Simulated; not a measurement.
# Mn4O8H8, r2SCAN: a self-consistent calculation at fixed positions

Program: an electronic-structure code (development build), plane waves with its own PAW datasets. The cell is disordered. It was generated, and needn't be a real material.

## Input

Lengths are in Å, energies in eV and positions fractional. Keys for the starting density, mixing and convergence are left out.

```yaml
crystal:
  lattice:
    - [5.776986, -0.126778, 1.664026]
    - [0.100673, 5.799199, -0.127533]
    - [1.150585, -0.259542, 5.764284]
  atoms:
    - { symbol: Mn, position: [0.324405, 0.178377, 0.224263] }
    - { symbol: Mn, position: [0.947654, 0.382, 0.737208] }
    - { symbol: Mn, position: [0.615443, 0.798081, 0.83495] }
    - { symbol: Mn, position: [0.662733, 0.606317, 0.28902] }
    - { symbol: O, position: [0.082533, 0.41572, 0.076702] }
    - { symbol: O, position: [0.389855, 0.915519, 0.598346] }
    - { symbol: O, position: [0.764968, 0.193274, 0.145575] }
    - { symbol: O, position: [0.035985, 0.88115, 0.807543] }
    - { symbol: O, position: [0.901845, 0.031247, 0.486316] }
    - { symbol: O, position: [0.48658, 0.316138, 0.786331] }
    - { symbol: O, position: [0.32069, 0.572141, 0.729769] }
    - { symbol: O, position: [0.125019, 0.744049, 0.052708] }
    - { symbol: H, position: [0.119763, 0.077044, 0.991502] }
    - { symbol: H, position: [0.003613, 0.714214, 0.539554] }
    - { symbol: H, position: [0.303516, 0.187477, 0.610484] }
    - { symbol: H, position: [0.17939, 0.88821, 0.47878] }
    - { symbol: H, position: [0.672352, 0.150999, 0.450446] }
    - { symbol: H, position: [0.914136, 0.279666, 0.357008] }
    - { symbol: H, position: [0.550099, 0.459918, 0.001865] }
    - { symbol: H, position: [0.861028, 0.923534, 0.121608] }
kpoints:
  mp_grid: { grid: [4, 3, 4], shift: [0.0, 0.5, 0.0] }
magnetization:
  spin_polarized: false
scf:
  occupations: { method: fermi_dirac }
  lower_state_search: "off"
hamiltonian:
  pseudopotentials: { kind: paw }
  xc: r2scan
basis:
  ecutwfc: 500
```

## Result

- Free energy: -20243.4390 eV per cell, -1012.1720 eV per atom (its zero depends on the PAW datasets)
- Energy extrapolated to zero smearing: -20243.0743 eV per cell
- Valence electrons: 116
- k-points at the start of the run: 26
- Spin: not polarised

Electrons near each atom are the smooth valence density's integral over a sphere (radii in Å: Mn 1.40, O 0.95, H 0.66). The spheres may overlap, only waves up to 11 Å⁻¹ are summed, and the values aren't ionic charges.

| Atom | Electrons |
|---|---|
| Mn 1 | 13.81 |
| Mn 2 | 13.75 |
| Mn 3 | 13.74 |
| Mn 4 | 13.73 |
| O 5 | 5.35 |
| O 6 | 5.38 |
| O 7 | 5.45 |
| O 8 | 5.37 |
| O 9 | 5.42 |
| O 10 | 5.35 |
| O 11 | 5.31 |
| O 12 | 5.30 |
| H 13 | 0.41 |
| H 14 | 0.52 |
| H 15 | 0.48 |
| H 16 | 0.44 |
| H 17 | 0.41 |
| H 18 | 0.45 |
| H 19 | 0.53 |
| H 20 | 0.45 |

Long-wave Fourier components of the smooth valence density, as its integral over the cell times exp(-iG·r), in electrons:

| h k l | d, Å | Re | Im |
|---|---|---|---|
| 0 1 0 | 5.789 | -4.74 | -0.79 |
| 1 0 0 | 5.338 | -1.67 | 4.26 |
| 0 0 1 | 5.214 | 9.05 | 7.69 |
| 1 0 1 | 5.076 | 1.45 | 3.36 |
| 0 1 -1 | 4.005 | 6.07 | 3.65 |
| 1 1 0 | 3.965 | -11.7 | -15.0 |
| 1 -1 1 | 3.902 | -21.2 | -14.8 |
| 1 -1 0 | 3.885 | 6.28 | 2.86 |
| 0 1 1 | 3.755 | -15.5 | -0.94 |
| 1 1 1 | 3.737 | -5.90 | 10.2 |
| 1 0 -1 | 3.087 | 1.93 | -7.22 |
| 2 0 1 | 3.001 | -4.12 | 9.63 |
| 1 0 2 | 2.935 | -2.80 | -13.8 |
| 0 2 0 | 2.894 | -10.9 | 4.51 |

This state isn't known to be the ground state.
